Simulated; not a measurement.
# Y3Ga3Mg3, r2SCAN: a self-consistent calculation at fixed positions

Program: an electronic-structure code (development build), plane waves with its own PAW datasets. The cell is strained, with displaced atoms. It was generated, and needn't be a real material.

## Input

Lengths are in Å, energies in eV and positions fractional. Keys for the starting density, mixing and convergence are left out.

```yaml
crystal:
  lattice:
    - [3.684041, 6.532128, 0.207722]
    - [-3.612288, 6.490701, 0.162373]
    - [0.027578, 0.129944, 4.480101]
  atoms:
    - { symbol: "Y", position: [0.541343, 0.443464, 0.46976] }
    - { symbol: "Y", position: [0.383832, 0.047459, 0.525808] }
    - { symbol: "Y", position: [0.993655, 0.609431, 0.508713] }
    - { symbol: Ga, position: [0.318573, 0.362631, 0.066262] }
    - { symbol: Ga, position: [0.681299, 0.629327, 0.02698] }
    - { symbol: Ga, position: [0.967927, 0.98288, 0.530752] }
    - { symbol: Mg, position: [0.225791, 0.768887, 0.987867] }
    - { symbol: Mg, position: [0.738273, 0.014224, 0.033932] }
    - { symbol: Mg, position: [0.01882, 0.213544, 0.007647] }
kpoints:
  mp_grid: { grid: [3, 3, 4], shift: [0.0, 0.5, 0.5] }
magnetization:
  spin_polarized: false
scf:
  occupations: { method: fermi_dirac }
  lower_state_search: "off"
hamiltonian:
  pseudopotentials: { kind: paw }
  xc: r2scan
basis:
  ecutwfc: 500
```

## Result

- Free energy: -28732.8902 eV per cell, -3192.5434 eV per atom (its zero depends on the PAW datasets)
- Energy extrapolated to zero smearing: -28732.8437 eV per cell
- Valence electrons: 102
- k-points at the start of the run: 18
- Spin: not polarised

Electrons near each atom are the smooth valence density's integral over a sphere (radii in Å: Y 1.40, Ga 1.40, Mg 1.40). The spheres may overlap, only waves up to 11 Å⁻¹ are summed, and the values aren't ionic charges.

| Atom | Electrons |
|---|---|
| Y 1 | 8.80 |
| Y 2 | 8.73 |
| Y 3 | 8.85 |
| Ga 4 | 12.19 |
| Ga 5 | 11.99 |
| Ga 6 | 12.15 |
| Mg 7 | 9.02 |
| Mg 8 | 8.97 |
| Mg 9 | 8.94 |

Long-wave Fourier components of the smooth valence density, as the integral over the cell of the density times exp(-iG·r), in electrons:

| h k l | d, Å | Re | Im |
|---|---|---|---|
| 1 1 0 | 6.503 | 5.67 | 6.29 |
| 1 0 0 | 6.392 | 4.96 | -1.95 |
| 0 1 0 | 6.334 | 1.18 | 0.22 |
| 0 0 1 | 4.474 | 12.5 | -5.54 |
| 1 1 1 | 3.789 | -0.65 | -3.38 |
| 2 1 0 | 3.744 | 13.9 | 0.40 |
| 1 0 1 | 3.734 | -4.62 | 5.00 |
| 1 2 0 | 3.710 | 12.1 | 8.01 |
| 0 1 1 | 3.685 | -11.3 | 4.58 |
| 1 -1 0 | 3.648 | 20.6 | -0.11 |
| 0 1 -1 | 3.625 | -4.16 | -7.38 |
| 1 0 -1 | 3.601 | -5.72 | -4.98 |
| 1 1 -1 | 3.591 | -6.90 | -7.82 |
| 2 2 0 | 3.252 | -1.90 | 3.84 |

This state isn't known to be the ground state.
